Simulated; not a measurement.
# FeBr2, PBE: a self-consistent calculation at fixed positions

Program: an electronic-structure code (development build), plane waves with its own PAW datasets. The cell is strained, with displaced atoms. It was generated, and needn't be a real material.

## Input

Lengths are in Å, energies in eV and positions fractional. Keys for the starting density, mixing and convergence are left out.

```yaml
crystal:
  lattice:
    - [3.866046, -0.043461, 0.04315]
    - [-1.970661, 3.368003, -0.120546]
    - [0.071188, -0.188541, 6.491093]
  atoms:
    - { symbol: Fe, position: [0.977173, 0.982844, 0.992271] }
    - { symbol: Br, position: [0.331889, 0.624064, 0.231145] }
    - { symbol: Br, position: [0.665036, 0.324346, 0.74461] }
kpoints:
  mp_grid: { grid: [5, 5, 3], shift: [0.5, 0.5, 0.0] }
magnetization:
  spin_polarized: false
scf:
  occupations: { method: fermi_dirac }
  lower_state_search: "off"
hamiltonian:
  pseudopotentials: { kind: paw }
  xc: pbe
basis:
  ecutwfc: 420
```

## Result

- Free energy: -10046.3811 eV per cell, -3348.7937 eV per atom (its zero depends on the PAW datasets)
- Energy extrapolated to zero smearing: -10046.3013 eV per cell
- Valence electrons: 30
- k-points at the start of the run: 38
- Spin: not polarised

Electrons near each atom are the smooth valence density's integral over a sphere (radii in Å: Fe 1.40, Br 1.40). The spheres may overlap, only waves up to 11 Å⁻¹ are summed, and the values aren't ionic charges.

| Atom | Electrons |
|---|---|
| Fe 1 | 15.04 |
| Br 2 | 5.99 |
| Br 3 | 5.97 |

Long-wave Fourier components of the smooth valence density, as the integral over the cell of the density times exp(-iG·r), in electrons:

| h k l | d, Å | Re | Im |
|---|---|---|---|
| 0 0 1 | 6.482 | 15.1 | 0.76 |
| 1 -1 0 | 3.377 | 9.34 | 0.86 |
| 0 1 0 | 3.341 | 8.01 | 0.65 |
| 1 0 0 | 3.315 | 8.51 | 1.69 |
| 0 0 2 | 3.241 | 5.47 | 0.17 |
| 1 -1 1 | 3.056 | 16.6 | 0.58 |
| 0 1 -1 | 3.043 | 6.63 | 0.26 |
| 1 0 -1 | 2.964 | 15.8 | 0.78 |
| 1 0 1 | 2.938 | 6.24 | 1.75 |
| 1 -1 -1 | 2.938 | 6.32 | 1.03 |
| 0 1 1 | 2.902 | 15.0 | 2.70 |
| 0 1 -2 | 2.397 | 11.5 | 0.12 |
| 1 -1 2 | 2.396 | 11.3 | 1.32 |
| 1 0 -2 | 2.330 | 11.3 | 0.23 |

This state isn't known to be the ground state. Spin polarisation was switched off, and a magnetic state may lie much lower.
